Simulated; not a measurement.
# Se4SiInCd, PBE: a self-consistent calculation at fixed positions

Program: an electronic-structure code (development build), plane waves with its own PAW datasets. The cell is a known structure type with other elements put in, then strained and with its atoms displaced. It was generated, and needn't be a real material.

## Input

Lengths are in Å, energies in eV and positions fractional. Keys for the starting density, mixing and convergence are left out.

```yaml
crystal:
  lattice:
    - [4.013134, 0.070417, -0.091379]
    - [-1.945584, 3.438748, 0.143608]
    - [-0.297012, 0.367501, 13.643154]
  atoms:
    - { symbol: Se, position: [0.996688, 0.003828, 0.339497] }
    - { symbol: Se, position: [0.329212, 0.667741, 0.10441] }
    - { symbol: Si, position: [0.327425, 0.676585, 0.284372] }
    - { symbol: In, position: [0.340627, 0.666157, 0.805853] }
    - { symbol: Cd, position: [0.026714, 0.004888, 0.54] }
    - { symbol: Se, position: [0.673968, 0.340426, 0.920542] }
    - { symbol: Se, position: [0.341304, 0.67758, 0.613089] }
kpoints:
  mp_grid: { grid: [5, 5, 2], shift: [0.5, 0.5, 0.0] }
magnetization:
  spin_polarized: false
scf:
  occupations: { method: fermi_dirac }
  lower_state_search: "off"
hamiltonian:
  pseudopotentials: { kind: paw }
  xc: pbe
basis:
  ecutwfc: 420
```

## Result

- Free energy: -36364.5384 eV per cell, -5194.9341 eV per atom (its zero depends on the PAW datasets)
- Energy extrapolated to zero smearing: -36364.4679 eV per cell
- Valence electrons: 101
- k-points at the start of the run: 26
- Spin: not polarised

Electrons near each atom are the smooth valence density's integral over a sphere (radii in Å: Se 1.40, Si 1.40, In 1.40, Cd 1.40). The spheres may overlap, only waves up to 11 Å⁻¹ are summed, and the values aren't ionic charges.

| Atom | Electrons |
|---|---|
| Se 1 | 15.11 |
| Se 2 | 14.72 |
| Si 3 | 3.26 |
| In 4 | 11.38 |
| Cd 5 | 18.92 |
| Se 6 | 14.80 |
| Se 7 | 15.24 |

Long-wave Fourier components of the smooth valence density, as its integral over the cell times exp(-iG·r), in electrons:

| h k l | d, Å | Re | Im |
|---|---|---|---|
| 0 0 1 | 13.617 | -9.36 | 7.86 |
| 0 0 2 | 6.808 | 12.1 | -3.43 |
| 0 0 3 | 4.539 | -3.35 | 18.8 |
| 1 0 0 | 3.527 | 3.53 | -20.6 |
| 0 1 0 | 3.468 | 4.19 | 18.8 |
| 1 0 -1 | 3.425 | -27.2 | 21.9 |
| 1 -1 0 | 3.416 | 3.37 | 16.9 |
| 0 1 1 | 3.407 | -29.4 | -18.4 |
| 1 0 1 | 3.405 | -24.4 | -4.67 |
| 0 0 4 | 3.404 | -23.9 | -29.2 |
| 1 -1 -1 | 3.367 | -26.0 | 7.33 |
| 0 1 -1 | 3.317 | -25.7 | 6.55 |
| 1 -1 1 | 3.262 | -26.6 | -16.5 |
| 0 1 2 | 3.163 | 28.1 | -1.66 |

This state isn't known to be the ground state.
